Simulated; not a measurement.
# Ga4Au4Li4, a composed functional: a self-consistent calculation at fixed positions

Program: an electronic-structure code (development build), plane waves with its own PAW datasets. The cell is a known structure type with other elements put in, at an estimated volume. It was generated, and needn't be a real material.

## Input

Lengths are in Å, energies in eV and positions fractional. Keys for the starting density, mixing and convergence are left out.

```yaml
crystal:
  lattice:
    - [6.694641, 0.0, 0.0]
    - [0.0, 4.175647, 0.0]
    - [0.0, 0.0, 7.109264]
  atoms:
    - { symbol: Ga, position: [0.1807, 0.25, 0.0792] }
    - { symbol: Ga, position: [0.3193, 0.75, 0.5792] }
    - { symbol: Ga, position: [0.6807, 0.25, 0.4208] }
    - { symbol: Ga, position: [0.8193, 0.75, 0.9208] }
    - { symbol: Au, position: [0.2947, 0.25, 0.4063] }
    - { symbol: Au, position: [0.2053, 0.75, 0.9063] }
    - { symbol: Au, position: [0.7947, 0.25, 0.0937] }
    - { symbol: Au, position: [0.7053, 0.75, 0.5937] }
    - { symbol: Li, position: [0.0062, 0.25, 0.6994] }
    - { symbol: Li, position: [0.4938, 0.75, 0.1994] }
    - { symbol: Li, position: [0.5062, 0.25, 0.8006] }
    - { symbol: Li, position: [0.9938, 0.75, 0.3006] }
kpoints:
  mp_grid: { grid: [3, 4, 3], shift: [0.0, 0.5, 0.5] }
magnetization:
  spin_polarized: false
scf:
  occupations: { method: fermi_dirac }
  lower_state_search: "off"
hamiltonian:
  pseudopotentials: { kind: paw }
  xc: { exchange: r2scan, correlation: pbesol }
basis:
  ecutwfc: 500
```

## Result

- Free energy: -68717.8481 eV per cell, -5726.4873 eV per atom (its zero depends on the PAW datasets)
- Energy extrapolated to zero smearing: -68717.7710 eV per cell
- Valence electrons: 140
- k-points at the start of the run: 8
- Spin: not polarised

Electrons near each atom are the smooth valence density's integral over a sphere (radii in Å: Ga 1.40, Au 1.40, Li 1.40). The spheres may overlap, only waves up to 11 Å⁻¹ are summed, and the values aren't ionic charges.

| Atom | Electrons |
|---|---|
| Ga 1 | 12.40 |
| Ga 2 | 12.40 |
| Ga 3 | 12.40 |
| Ga 4 | 12.40 |
| Au 5 | 18.12 |
| Au 6 | 18.12 |
| Au 7 | 18.12 |
| Au 8 | 18.12 |
| Li 9 | 2.64 |
| Li 10 | 2.64 |
| Li 11 | 2.64 |
| Li 12 | 2.64 |

Long-wave Fourier components of the smooth valence density, as its integral over the cell times exp(-iG·r), in electrons:

| h k l | d, Å | Re | Im |
|---|---|---|---|
| 1 0 1 | 4.874 | 27.9 | 0.00 |
| 1 0 -1 | 4.874 | 27.9 | 0.00 |
| 0 1 1 | 3.600 | -41.1 | 0.00 |
| 0 1 -1 | 3.600 | 41.1 | 0.00 |
| 0 0 2 | 3.555 | 35.4 | 0.00 |
| 2 0 0 | 3.347 | -60.5 | 0.00 |
| 1 1 1 | 3.171 | 9.56 | 0.00 |
| 1 1 -1 | 3.171 | 9.56 | 0.00 |
| 1 -1 1 | 3.171 | -9.56 | 0.00 |
| 1 -1 -1 | 3.171 | -9.56 | 0.00 |
| 1 0 2 | 3.139 | 14.8 | 0.00 |
| 1 0 -2 | 3.139 | -14.8 | 0.00 |
| 2 0 1 | 3.028 | 1.21 | 0.00 |
| 2 0 -1 | 3.028 | -1.21 | 0.00 |

This state isn't known to be the ground state.
